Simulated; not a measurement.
# Cu2F2, a composed functional: a self-consistent calculation at fixed positions

Program: an electronic-structure code (development build), plane waves with its own PAW datasets. The cell is a known structure type with other elements put in, at an estimated volume. It was generated, and needn't be a real material.

## Input

Lengths are in Å, energies in eV and positions fractional. Keys for the starting density, mixing and convergence are left out.

```yaml
crystal:
  lattice:
    - [2.40388301, 1.76171146, 0.0]
    - [2.40388301, -1.76171146, 0.0]
    - [0.86928278, 0.0, -5.20581974]
  atoms:
    - { symbol: Cu, position: [0.5, 0.0, 0.0], spin: 1.0 }
    - { symbol: Cu, position: [0.0, 0.5, 0.5], spin: 1.0 }
    - { symbol: F, position: [0.416, 0.584, 0.75], spin: 0.0 }
    - { symbol: F, position: [0.584, 0.416, 0.25], spin: 0.0 }
kpoints:
  mp_grid: { grid: [4, 4, 2], shift: [0, 0, 0] }
magnetization:
  spin_polarized: true
scf:
  occupations: { method: fermi_dirac }
hamiltonian:
  pseudopotentials: { kind: paw }
  xc: { exchange: pbe, correlation: pbe, exx: { coeff: 0.324 } }
basis:
  ecutwfc: 420
```

## Result

The hybrid ran on the mesh above. Its free energy and density were then corrected to a 6×6×4 mesh, by adding the change that a PBE run showed between the two meshes.

- Free energy: -14862.8871 eV per cell, -3715.7218 eV per atom (its zero depends on the PAW datasets)
- Valence electrons: 52
- k-points at the start of the run: 14
- Spin: collinear, with every site's spin moment under 0.01 μB

Electrons near each atom are the smooth valence density's integral over a sphere (radii in Å: Cu 1.40, F 0.96). The spheres may overlap, only waves up to 11 Å⁻¹ are summed, and the values aren't ionic charges.

| Atom | Electrons |
|---|---|
| Cu 1 | 18.72 |
| Cu 2 | 18.72 |
| F 3 | 6.81 |
| F 4 | 6.81 |

Long-wave Fourier components of the smooth valence density, as its integral over the cell times exp(-iG·r), in electrons:

| h k l | d, Å | Re | Im |
|---|---|---|---|
| 0 1 0 | 2.828 | -9.11 | 0.00 |
| 1 0 0 | 2.828 | -9.11 | 0.00 |
| 0 0 2 | 2.603 | 17.4 | 0.00 |
| 0 1 1 | 2.594 | 22.3 | 0.00 |
| 1 0 1 | 2.594 | -22.3 | 0.00 |
| 0 1 -1 | 2.389 | 30.9 | 0.00 |
| 1 0 -1 | 2.389 | -30.9 | 0.00 |
| 1 1 0 | 2.371 | -16.7 | 0.00 |
| 0 1 2 | 2.017 | 7.00 | 0.00 |
| 1 0 2 | 2.017 | 7.00 | 0.00 |
| 1 1 2 | 1.917 | -30.1 | 0.00 |
| 0 1 -2 | 1.828 | 6.26 | 0.00 |
| 1 0 -2 | 1.828 | 6.26 | 0.00 |
| 1 -1 0 | 1.762 | -17.5 | 0.00 |

This state isn't known to be the ground state.
